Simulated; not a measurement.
# Ho4In2Ge4, PBE: a self-consistent calculation at fixed positions

Program: an electronic-structure code (development build), plane waves with its own PAW datasets. The cell matches entry 4000653 of the Crystallography Open Database, at 1.014 times its volume per atom.

## Input

Lengths are in Å, energies in eV and positions fractional. Keys for the starting density, mixing and convergence are left out.

```yaml
crystal:
  lattice:
    - [7.28061337, 0.0, 0.0]
    - [0.0, 7.28061337, 0.0]
    - [0.0, 0.0, 4.17411651]
  atoms:
    - { symbol: Ho, position: [0.17773, 0.67773, 0.5], spin: 4.0 }
    - { symbol: Ho, position: [0.32227, 0.17773, 0.5], spin: 4.0 }
    - { symbol: Ho, position: [0.82227, 0.32227, 0.5], spin: 4.0 }
    - { symbol: Ho, position: [0.67773, 0.82227, 0.5], spin: 4.0 }
    - { symbol: In, position: [0.0, 0.0, 0.0] }
    - { symbol: In, position: [0.5, 0.5, 0.0] }
    - { symbol: Ge, position: [0.37749, 0.87749, 0.0] }
    - { symbol: Ge, position: [0.12251, 0.37749, 0.0] }
    - { symbol: Ge, position: [0.62251, 0.12251, 0.0] }
    - { symbol: Ge, position: [0.87749, 0.62251, 0.0] }
kpoints:
  mp_grid: { grid: [3, 3, 4], shift: [0.0, 0.0, 0.5] }
magnetization:
  spin_polarized: true
scf:
  occupations: { method: fermi_dirac, width: 0.0173 }
hamiltonian:
  pseudopotentials: { kind: paw }
  xc: pbe
basis:
  ecutwfc: 420
```

## Result

- Free energy: -73659.4708 eV per cell, -7365.9471 eV per atom (its zero depends on the PAW datasets)
- Energy extrapolated to zero smearing: -73659.4562 eV per cell
- Valence electrons: 166
- k-points at the start of the run: 18 (the crystal's symmetry wasn't imposed)
- Spin: collinear
- Total spin moment of the cell: about 14.3 μB

Electrons near each atom are the smooth valence density's integral over a sphere (radii in Å: Ho 1.40, In 1.40, Ge 1.40). The spheres may overlap, only waves up to 11 Å⁻¹ are summed, and the values aren't ionic charges. The spin moments are the program's own, from other spheres that don't overlap.

| Atom | Electrons | Spin moment, μB |
|---|---|---|
| Ho 1 | 18.91 | 3.58 |
| Ho 2 | 18.91 | 3.58 |
| Ho 3 | 18.91 | 3.58 |
| Ho 4 | 18.91 | 3.58 |
| In 5 | 11.44 | -0.01 |
| In 6 | 11.44 | -0.02 |
| Ge 7 | 13.14 | -0.02 |
| Ge 8 | 13.14 | -0.02 |
| Ge 9 | 13.14 | -0.02 |
| Ge 10 | 13.14 | -0.02 |

Long-wave Fourier components of the smooth valence density, as its integral over the cell times exp(-iG·r), in electrons:

| h k l | d, Å | Re | Im |
|---|---|---|---|
| 1 1 0 | 5.148 | -17.5 | 0.00 |
| 1 -1 0 | 5.148 | -17.5 | 0.00 |
| 0 0 1 | 4.174 | -0.64 | 0.00 |
| 0 2 0 | 3.640 | -18.4 | 0.00 |
| 2 0 0 | 3.640 | -18.4 | 0.00 |
| 1 2 0 | 3.256 | -11.9 | 0.00 |
| 1 -2 0 | 3.256 | 11.9 | 0.00 |
| 2 1 0 | 3.256 | 11.9 | 0.00 |
| 2 -1 0 | 3.256 | -11.9 | 0.00 |
| 1 1 1 | 3.242 | 6.21 | 0.00 |
| 1 1 -1 | 3.242 | 6.21 | 0.00 |
| 1 -1 1 | 3.242 | 6.21 | 0.00 |
| 1 -1 -1 | 3.242 | 6.21 | 0.00 |
| 0 2 1 | 2.744 | 46.1 | 0.00 |

This state isn't known to be the ground state. An open f shell has many self-consistent states, and a run often ends in a higher one.
